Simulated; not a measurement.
# TiO3Eu, r2SCAN: a self-consistent calculation at fixed positions

Program: an electronic-structure code (development build), plane waves with its own PAW datasets. The cell matches entry 2310755 of the Crystallography Open Database, at 1.040 times its volume per atom.

## Input

Lengths are in Å, energies in eV and positions fractional. Keys for the starting density, mixing and convergence are left out.

```yaml
crystal:
  lattice:
    - [3.956136, 0.0, 0.0]
    - [0.0, 3.956136, 0.0]
    - [0.0, 0.0, 3.956136]
  atoms:
    - { symbol: Ti, position: [0.5, 0.5, 0.5] }
    - { symbol: O, position: [0.5, 0.5, 0.0] }
    - { symbol: O, position: [0.0, 0.5, 0.5] }
    - { symbol: O, position: [0.5, 0.0, 0.5] }
    - { symbol: Eu, position: [0.0, 0.0, 0.0] }
kpoints:
  mp_grid: { grid: [5, 5, 5], shift: [0.0, 0.0, 0.0] }
magnetization:
  spin_polarized: false
scf:
  occupations: { method: methfessel_paxton, width: 0.0199 }
hamiltonian:
  pseudopotentials: { kind: paw }
  xc: r2scan
basis:
  ecutwfc: 500
```

## Result

- Free energy: -12992.2537 eV per cell, -2598.4507 eV per atom (its zero depends on the PAW datasets)
- Energy extrapolated to zero smearing: -12992.2537 eV per cell
- Valence electrons: 47
- k-points at the start of the run: 63 (the crystal's symmetry wasn't imposed)
- Spin: not polarised

Electrons near each atom are the smooth valence density's integral over a sphere (radii in Å: Ti 1.40, O 0.95, Eu 1.40). The spheres may overlap, only waves up to 11 Å⁻¹ are summed, and the values aren't ionic charges.

| Atom | Electrons |
|---|---|
| Ti 1 | 11.89 |
| O 2 | 5.75 |
| O 3 | 5.75 |
| O 4 | 5.75 |
| Eu 5 | 14.63 |

Long-wave Fourier components of the smooth valence density, as its integral over the cell times exp(-iG·r), in electrons:

| h k l | d, Å | Re | Im |
|---|---|---|---|
| 0 0 1 | 3.956 | -1.99 | 0.00 |
| 0 1 0 | 3.956 | -1.99 | 0.00 |
| 1 0 0 | 3.956 | -1.99 | 0.00 |
| 0 1 1 | 2.797 | 11.5 | 0.00 |
| 0 1 -1 | 2.797 | 11.5 | 0.00 |
| 1 0 1 | 2.797 | 11.5 | 0.00 |
| 1 0 -1 | 2.797 | 11.5 | 0.00 |
| 1 1 0 | 2.797 | 11.5 | 0.00 |
| 1 -1 0 | 2.797 | 11.5 | 0.00 |
| 1 1 1 | 2.284 | 12.5 | 0.00 |
| 1 1 -1 | 2.284 | 12.5 | 0.00 |
| 1 -1 1 | 2.284 | 12.5 | 0.00 |
| 1 -1 -1 | 2.284 | 12.5 | 0.00 |
| 0 0 2 | 1.978 | 19.5 | 0.00 |

This state isn't known to be the ground state.
